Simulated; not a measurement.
# O6CoReSr2, PBE +U: a self-consistent calculation at fixed positions

Program: an electronic-structure code (development build), plane waves with its own PAW datasets. The cell is strained, with displaced atoms. It was generated, and needn't be a real material.

## Input

Lengths are in Å, energies in eV and positions fractional. Keys for the starting density, mixing and convergence are left out.

```yaml
crystal:
  lattice:
    - [-0.007672, 5.448346, 0.023321]
    - [5.495225, -0.007672, -0.000238]
    - [2.743946, 2.70367, -3.90479]
  atoms:
    - { symbol: O, position: [0.219082, 0.313884, 0.007296] }
    - { symbol: O, position: [0.289385, 0.773802, 0.994147] }
    - { symbol: O, position: [0.773303, 0.729577, 0.982845] }
    - { symbol: O, position: [0.722285, 0.242483, 0.985093] }
    - { symbol: Co, position: [0.993577, 0.007492, 0.006064] }
    - { symbol: Re, position: [0.482494, 0.496433, 0.023194] }
    - { symbol: Sr, position: [0.73287, 0.251721, 0.485665] }
    - { symbol: Sr, position: [0.249271, 0.76187, 0.492556] }
    - { symbol: O, position: [0.247012, 0.242785, 0.497095] }
    - { symbol: O, position: [0.739313, 0.737647, 0.528515] }
kpoints:
  mp_grid: { grid: [4, 4, 5], shift: [0.0, 0.0, 0.0] }
magnetization:
  spin_polarized: true
scf:
  occupations: { method: gaussian, width: 0.1095 }
hamiltonian:
  pseudopotentials: { kind: paw }
  xc: pbe
  hubbard:
    projectors: all-electron-ortho-atomic
    sites:
      - { species: Co, l: d, u_eff: 2.08 }
      - { species: Re, l: d, u_eff: 2.92 }
basis:
  ecutwfc: 420
```

## Result

- Free energy: -26488.0644 eV per cell, -2648.8064 eV per atom (its zero depends on the PAW datasets)
- Energy extrapolated to zero smearing: -26488.0632 eV per cell
- Valence electrons: 88
- k-points at the start of the run: 42
- Spin: collinear
- Total spin moment of the cell: about 2.0 μB

Electrons near each atom are the smooth valence density's integral over a sphere (radii in Å: O 0.95, Co 1.39, Re 1.40, Sr 1.40). The spheres may overlap, only waves up to 11 Å⁻¹ are summed, and the values aren't ionic charges. The spin moments are the program's own, from other spheres that don't overlap.

| Atom | Electrons | Spin moment, μB |
|---|---|---|
| O 1 | 5.84 | 0.03 |
| O 2 | 5.83 | 0.00 |
| O 3 | 5.79 | 0.03 |
| O 4 | 5.77 | 0.04 |
| Co 5 | 16.90 | 2.43 |
| Re 6 | 15.25 | -0.34 |
| Sr 7 | 8.10 | -0.01 |
| Sr 8 | 8.08 | -0.01 |
| O 9 | 5.81 | 0.01 |
| O 10 | 5.77 | 0.04 |

Long-wave Fourier components of the smooth valence density, as its integral over the cell times exp(-iG·r), in electrons:

| h k l | d, Å | Re | Im |
|---|---|---|---|
| 0 1 1 | 4.499 | -0.19 | 0.46 |
| 0 1 0 | 4.498 | 2.10 | -0.57 |
| 1 0 0 | 4.491 | 2.25 | -0.44 |
| 1 0 1 | 4.455 | 2.26 | 0.54 |
| 0 0 1 | 3.916 | 22.0 | -1.02 |
| 1 -1 0 | 3.874 | 20.9 | 2.02 |
| 1 1 1 | 3.864 | 21.7 | -0.89 |
| 1 -1 -1 | 2.763 | 17.7 | 4.34 |
| 1 1 0 | 2.759 | 18.7 | 0.36 |
| 0 2 1 | 2.748 | 20.7 | -0.10 |
| 1 -1 1 | 2.746 | 18.3 | 3.22 |
| 1 1 2 | 2.742 | 18.4 | 0.32 |
| 2 0 1 | 2.724 | 19.8 | 1.97 |
| 1 0 -1 | 2.362 | 6.59 | -0.50 |

This state isn't known to be the ground state.
